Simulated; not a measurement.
# Be6Pt2, PBE: a self-consistent calculation at fixed positions

Program: an electronic-structure code (development build), plane waves with its own PAW datasets. The cell is a known structure type with other elements put in, at an estimated volume. It was generated, and needn't be a real material.

## Input

Lengths are in Å, energies in eV and positions fractional. Keys for the starting density, mixing and convergence are left out.

```yaml
crystal:
  lattice:
    - [4.293718, 0.0, 0.0]
    - [0.0, 4.293718, 0.0]
    - [0.0, 0.0, 4.293718]
  atoms:
    - { symbol: Be, position: [0.25, 0.0, 0.5] }
    - { symbol: Be, position: [0.5, 0.75, 0.0] }
    - { symbol: Be, position: [0.75, 0.0, 0.5] }
    - { symbol: Be, position: [0.5, 0.25, 0.0] }
    - { symbol: Be, position: [0.0, 0.5, 0.75] }
    - { symbol: Be, position: [0.0, 0.5, 0.25] }
    - { symbol: Pt, position: [0.0, 0.0, 0.0] }
    - { symbol: Pt, position: [0.5, 0.5, 0.5] }
kpoints:
  mp_grid: { grid: [4, 4, 4], shift: [0.0, 0.0, 0.0] }
magnetization:
  spin_polarized: false
scf:
  occupations: { method: gaussian, width: 0.0821 }
  lower_state_search: "off"
hamiltonian:
  pseudopotentials: { kind: paw }
  xc: pbe
basis:
  ecutwfc: 420
```

## Result

- Free energy: -25605.4901 eV per cell, -3200.6863 eV per atom (its zero depends on the PAW datasets)
- Energy extrapolated to zero smearing: -25605.4765 eV per cell
- Valence electrons: 48
- k-points at the start of the run: 10
- Spin: not polarised

Electrons near each atom are the smooth valence density's integral over a sphere (radii in Å: Be 1.31, Pt 1.40). The spheres may overlap, only waves up to 11 Å⁻¹ are summed, and the values aren't ionic charges.

| Atom | Electrons |
|---|---|
| Be 1 | 2.34 |
| Be 2 | 2.34 |
| Be 3 | 2.34 |
| Be 4 | 2.34 |
| Be 5 | 2.34 |
| Be 6 | 2.34 |
| Pt 7 | 17.41 |
| Pt 8 | 17.41 |

Long-wave Fourier components of the smooth valence density, as its integral over the cell times exp(-iG·r), in electrons:

| h k l | d, Å | Re | Im |
|---|---|---|---|
| 0 1 1 | 3.036 | 20.7 | 0.00 |
| 0 1 -1 | 3.036 | 20.7 | 0.00 |
| 1 0 1 | 3.036 | 20.7 | 0.00 |
| 1 0 -1 | 3.036 | 20.7 | 0.00 |
| 1 1 0 | 3.036 | 20.7 | 0.00 |
| 1 -1 0 | 3.036 | 20.7 | 0.00 |
| 0 0 2 | 2.147 | 14.5 | 0.00 |
| 0 2 0 | 2.147 | 14.5 | 0.00 |
| 2 0 0 | 2.147 | 14.5 | 0.00 |
| 0 1 2 | 1.920 | 0.07 | 0.00 |
| 0 1 -2 | 1.920 | 0.07 | 0.00 |
| 0 2 1 | 1.920 | -0.07 | 0.00 |
| 0 2 -1 | 1.920 | -0.07 | 0.00 |
| 1 0 2 | 1.920 | -0.07 | 0.00 |

This state isn't known to be the ground state.
